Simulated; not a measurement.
# Sc6Sn2B2Ge, PBE: a self-consistent calculation at fixed positions

Program: an electronic-structure code (development build), plane waves with its own PAW datasets. The cell is a crystal's, with a point defect. It was generated, and needn't be a real material.

## Input

Lengths are in Å, energies in eV and positions fractional. Keys for the starting density, mixing and convergence are left out.

```yaml
crystal:
  lattice:
    - [9.525587, 0.015286, -0.009638]
    - [0.007643, 4.795456, -0.009398]
    - [-0.004819, -0.009398, 4.77054]
  atoms:
    - { symbol: Sc, position: [0.004084, 0.49997, 0.50229] }
    - { symbol: Sc, position: [0.499742, 0.511933, 0.493723] }
    - { symbol: Sc, position: [0.25029, 0.995337, 0.497707] }
    - { symbol: Sc, position: [0.749649, 0.994169, 0.50501] }
    - { symbol: Sc, position: [0.254964, 0.498636, 0.00187] }
    - { symbol: Sc, position: [0.753442, 0.493532, 0.998488] }
    - { symbol: Sn, position: [0.996487, 0.997166, 0.000373] }
    - { symbol: Sn, position: [0.500558, 0.998178, 0.989062] }
    - { symbol: B, position: [0.250422, 0.495812, 0.493278] }
    - { symbol: B, position: [0.752255, 0.504228, 0.490109] }
    - { symbol: Ge, position: [0.770734, 0.972503, 0.992588] }
kpoints:
  mp_grid: { grid: [2, 4, 4], shift: [0.5, 0.0, 0.0] }
magnetization:
  spin_polarized: false
scf:
  occupations: { method: fermi_dirac }
  lower_state_search: "off"
hamiltonian:
  pseudopotentials: { kind: paw }
  xc: pbe
basis:
  ecutwfc: 420
```

## Result

- Free energy: -29471.2943 eV per cell, -2679.2086 eV per atom (its zero depends on the PAW datasets)
- Energy extrapolated to zero smearing: -29471.1897 eV per cell
- Valence electrons: 114
- k-points at the start of the run: 16
- Spin: not polarised

Electrons near each atom are the smooth valence density's integral over a sphere (radii in Å: Sc 1.40, Sn 1.40, B 1.15, Ge 1.40). The spheres may overlap, only waves up to 11 Å⁻¹ are summed, and the values aren't ionic charges.

| Atom | Electrons |
|---|---|
| Sc 1 | 9.51 |
| Sc 2 | 9.50 |
| Sc 3 | 9.50 |
| Sc 4 | 9.95 |
| Sc 5 | 9.51 |
| Sc 6 | 9.96 |
| Sn 7 | 12.53 |
| Sn 8 | 12.30 |
| B 9 | 2.84 |
| B 10 | 2.79 |
| Ge 11 | 14.03 |

Long-wave Fourier components of the smooth valence density, as its integral over the cell times exp(-iG·r), in electrons:

| h k l | d, Å | Re | Im |
|---|---|---|---|
| 1 0 0 | 9.525 | 1.62 | 13.4 |
| 0 1 0 | 4.795 | 11.9 | 3.16 |
| 0 0 1 | 4.771 | 12.1 | 0.94 |
| 2 0 0 | 4.763 | -11.6 | 4.03 |
| 1 1 0 | 4.289 | -0.44 | 11.5 |
| 1 -1 0 | 4.278 | 3.36 | 12.1 |
| 1 0 -1 | 4.269 | 2.48 | 12.2 |
| 1 0 1 | 4.262 | 0.40 | 11.7 |
| 0 1 -1 | 3.389 | 17.9 | -0.87 |
| 2 1 0 | 3.385 | -2.57 | 1.44 |
| 0 1 1 | 3.375 | 17.7 | 2.32 |
| 2 0 -1 | 3.374 | -2.16 | 4.00 |
| 2 -1 0 | 3.374 | -1.67 | 3.60 |
| 2 0 1 | 3.367 | -2.38 | 4.07 |

This state isn't known to be the ground state.
